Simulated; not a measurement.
# Ga2Fe, a composed functional: a self-consistent calculation at fixed positions

Program: an electronic-structure code (development build), plane waves with its own PAW datasets. The cell is a known structure type with other elements put in, then strained and with its atoms displaced. It was generated, and needn't be a real material.

## Input

Lengths are in Å, energies in eV and positions fractional. Keys for the starting density, mixing and convergence are left out.

```yaml
crystal:
  lattice:
    - [2.716918, 0.013587, 0.017867]
    - [0.013587, 2.751498, 0.019415]
    - [0.036865, 0.040057, 5.717577]
  atoms:
    - { symbol: Ga, position: [0.491566, 0.475722, 0.298228] }
    - { symbol: Ga, position: [0.495721, 0.487623, 0.709006] }
    - { symbol: Fe, position: [0.981695, 0.004657, 0.995726] }
kpoints:
  mp_grid: { grid: [7, 6, 3], shift: [0.5, 0.5, 0.0] }
magnetization:
  spin_polarized: false
scf:
  occupations: { method: fermi_dirac }
  lower_state_search: "off"
hamiltonian:
  pseudopotentials: { kind: paw }
  xc: { exchange: r2scan, correlation: pbe }
basis:
  ecutwfc: 500
```

## Result

- Free energy: -12064.1286 eV per cell, -4021.3762 eV per atom (its zero depends on the PAW datasets)
- Energy extrapolated to zero smearing: -12064.0770 eV per cell
- Valence electrons: 42
- k-points at the start of the run: 63
- Spin: not polarised

Electrons near each atom are the smooth valence density's integral over a sphere (radii in Å: Ga 1.40, Fe 1.40). The spheres may overlap, only waves up to 11 Å⁻¹ are summed, and the values aren't ionic charges.

| Atom | Electrons |
|---|---|
| Ga 1 | 12.31 |
| Ga 2 | 12.37 |
| Fe 3 | 15.92 |

Long-wave Fourier components of the smooth valence density, as its integral over the cell times exp(-iG·r), in electrons:

| h k l | d, Å | Re | Im |
|---|---|---|---|
| 0 0 1 | 5.717 | 8.09 | 0.54 |
| 0 0 2 | 2.858 | -3.78 | 1.29 |
| 0 1 0 | 2.751 | -6.35 | -2.32 |
| 1 0 0 | 2.717 | -6.50 | 0.56 |
| 0 1 1 | 2.493 | 14.1 | 0.33 |
| 1 0 1 | 2.466 | 14.2 | 1.50 |
| 0 1 -1 | 2.466 | 15.1 | 0.12 |
| 1 0 -1 | 2.442 | 14.6 | 1.17 |
| 0 1 2 | 1.996 | 20.2 | 1.04 |
| 1 0 2 | 1.982 | 19.8 | 1.32 |
| 0 1 -2 | 1.968 | 19.3 | 1.13 |
| 1 0 -2 | 1.957 | 19.5 | 1.46 |
| 1 1 0 | 1.943 | 21.5 | 2.79 |
| 1 -1 0 | 1.924 | 21.4 | 0.15 |

This state isn't known to be the ground state.
